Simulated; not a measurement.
# Tm2Si2Pd2, r2SCAN: a self-consistent calculation at fixed positions

Program: an electronic-structure code (development build), plane waves with its own PAW datasets. The cell is a known structure type with other elements put in, then strained and with its atoms displaced. It was generated, and needn't be a real material.

## Input

Lengths are in Å, energies in eV and positions fractional. Keys for the starting density, mixing and convergence are left out.

```yaml
crystal:
  lattice:
    - [2.061236, 3.513192, -0.044027]
    - [-2.134824, 3.555678, -0.112277]
    - [0.114379, -0.151235, 6.831059]
  atoms:
    - { symbol: Tm, position: [0.973769, 0.98205, 0.995401] }
    - { symbol: Tm, position: [0.998958, 0.004877, 0.526102] }
    - { symbol: Si, position: [0.360363, 0.327353, 0.278703] }
    - { symbol: Si, position: [0.311887, 0.370241, 0.679185] }
    - { symbol: Pd, position: [0.64172, 0.675443, 0.235539] }
    - { symbol: Pd, position: [0.655548, 0.63609, 0.77364] }
kpoints:
  mp_grid: { grid: [5, 5, 3], shift: [0.5, 0.5, 0.0] }
magnetization:
  spin_polarized: false
scf:
  occupations: { method: fermi_dirac }
  lower_state_search: standard
hamiltonian:
  pseudopotentials: { kind: paw }
  xc: r2scan
basis:
  ecutwfc: 500
```

## Result

- Free energy: -41097.1969 eV per cell, -6849.5328 eV per atom (its zero depends on the PAW datasets)
- Energy extrapolated to zero smearing: -41096.8859 eV per cell
- Valence electrons: 90
- k-points at the start of the run: 38
- Spin: not polarised

Electrons near each atom are the smooth valence density's integral over a sphere (radii in Å: Tm 1.40, Si 1.40, Pd 1.40). The spheres may overlap, only waves up to 11 Å⁻¹ are summed, and the values aren't ionic charges.

| Atom | Electrons |
|---|---|
| Tm 1 | 21.03 |
| Tm 2 | 21.23 |
| Si 3 | 3.75 |
| Si 4 | 3.95 |
| Pd 5 | 17.69 |
| Pd 6 | 17.74 |

Long-wave Fourier components of the smooth valence density, as its integral over the cell times exp(-iG·r), in electrons:

| h k l | d, Å | Re | Im |
|---|---|---|---|
| 0 0 1 | 6.823 | 2.21 | 3.68 |
| 0 1 0 | 3.637 | 18.0 | 20.6 |
| 1 0 0 | 3.575 | 17.0 | 21.3 |
| 1 1 0 | 3.531 | 23.8 | -17.3 |
| 0 0 2 | 3.412 | 5.61 | -3.77 |
| 0 1 -1 | 3.279 | -2.62 | 4.99 |
| 1 1 -1 | 3.194 | -1.59 | -3.63 |
| 1 0 1 | 3.174 | -1.88 | 10.0 |
| 1 0 -1 | 3.160 | -0.83 | 1.21 |
| 0 1 1 | 3.144 | 0.42 | 5.71 |
| 1 1 1 | 3.082 | -0.36 | 6.29 |
| 0 1 -2 | 2.554 | 39.8 | -9.45 |
| 1 1 -2 | 2.509 | 32.5 | 24.3 |
| 1 0 2 | 2.475 | 37.2 | -16.2 |

This state isn't known to be the ground state.
